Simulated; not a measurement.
# Nb2Rb2Br6, r2SCAN: a self-consistent calculation at fixed positions

Program: an electronic-structure code (development build), plane waves with its own PAW datasets. The cell is a slab in vacuum. It was generated, and needn't be a real material.

## Input

Lengths are in Å, energies in eV and positions fractional. Keys for the starting density, mixing and convergence are left out.

```yaml
crystal:
  lattice:
    - [7.338052, 0.0, 0.0]
    - [0.197674, -6.362135, 0.0]
    - [0.0, 0.0, 17.094793]
  atoms:
    - { symbol: Nb, position: [0.741011, 0.985803, 0.18821] }
    - { symbol: Nb, position: [0.756376, 0.449095, 0.193151] }
    - { symbol: Rb, position: [0.262037, 0.763063, 0.060641] }
    - { symbol: Rb, position: [0.26788, 0.250253, 0.305888] }
    - { symbol: Br, position: [0.78131, 0.2485, 0.306292] }
    - { symbol: Br, position: [0.510671, 0.759494, 0.252653] }
    - { symbol: Br, position: [0.499215, 0.231666, 0.120596] }
    - { symbol: Br, position: [0.779921, 0.753604, 0.051915] }
    - { symbol: Br, position: [0.016512, 0.25129, 0.116902] }
    - { symbol: Br, position: [0.051224, 0.707594, 0.242844] }
kpoints:
  mp_grid: { grid: [3, 3, 1], shift: [0.0, 0.0, 0.0] }
magnetization:
  spin_polarized: false
scf:
  occupations: { method: gaussian, width: 0.2892 }
  lower_state_search: "off"
hamiltonian:
  pseudopotentials: { kind: paw }
  xc: r2scan
basis:
  ecutwfc: 500
```

## Result

- Free energy: -32450.0854 eV per cell, -3245.0085 eV per atom (its zero depends on the PAW datasets)
- Energy extrapolated to zero smearing: -32449.8590 eV per cell
- Valence electrons: 86
- k-points at the start of the run: 5
- Spin: not polarised

Electrons near each atom are the smooth valence density's integral over a sphere (radii in Å: Nb 1.40, Rb 1.40, Br 1.40). The spheres may overlap, only waves up to 11 Å⁻¹ are summed, and the values aren't ionic charges.

| Atom | Electrons |
|---|---|
| Nb 1 | 11.27 |
| Nb 2 | 11.38 |
| Rb 3 | 7.43 |
| Rb 4 | 7.44 |
| Br 5 | 6.36 |
| Br 6 | 6.21 |
| Br 7 | 6.20 |
| Br 8 | 6.10 |
| Br 9 | 6.16 |
| Br 10 | 6.11 |

Long-wave Fourier components of the smooth valence density, as its integral over the cell times exp(-iG·r), in electrons:

| h k l | d, Å | Re | Im |
|---|---|---|---|
| 0 0 1 | 17.095 | 28.7 | -66.6 |
| 0 0 2 | 8.547 | -29.1 | -29.2 |
| 1 0 0 | 7.335 | 0.49 | 17.8 |
| 1 0 1 | 6.740 | 17.3 | 6.89 |
| 1 0 -1 | 6.740 | -15.8 | 6.76 |
| 0 1 0 | 6.362 | 0.73 | -2.66 |
| 0 1 1 | 5.963 | -4.77 | 7.21 |
| 0 1 -1 | 5.963 | 7.78 | 7.05 |
| 0 0 3 | 5.698 | -9.40 | 6.76 |
| 1 0 2 | 5.566 | 13.5 | -13.8 |
| 1 0 -2 | 5.566 | -11.8 | -12.8 |
| 0 1 2 | 5.104 | 5.23 | 6.91 |
| 0 1 -2 | 5.104 | -2.02 | 10.1 |
| 1 1 0 | 4.882 | -0.26 | 0.22 |

This state isn't known to be the ground state.
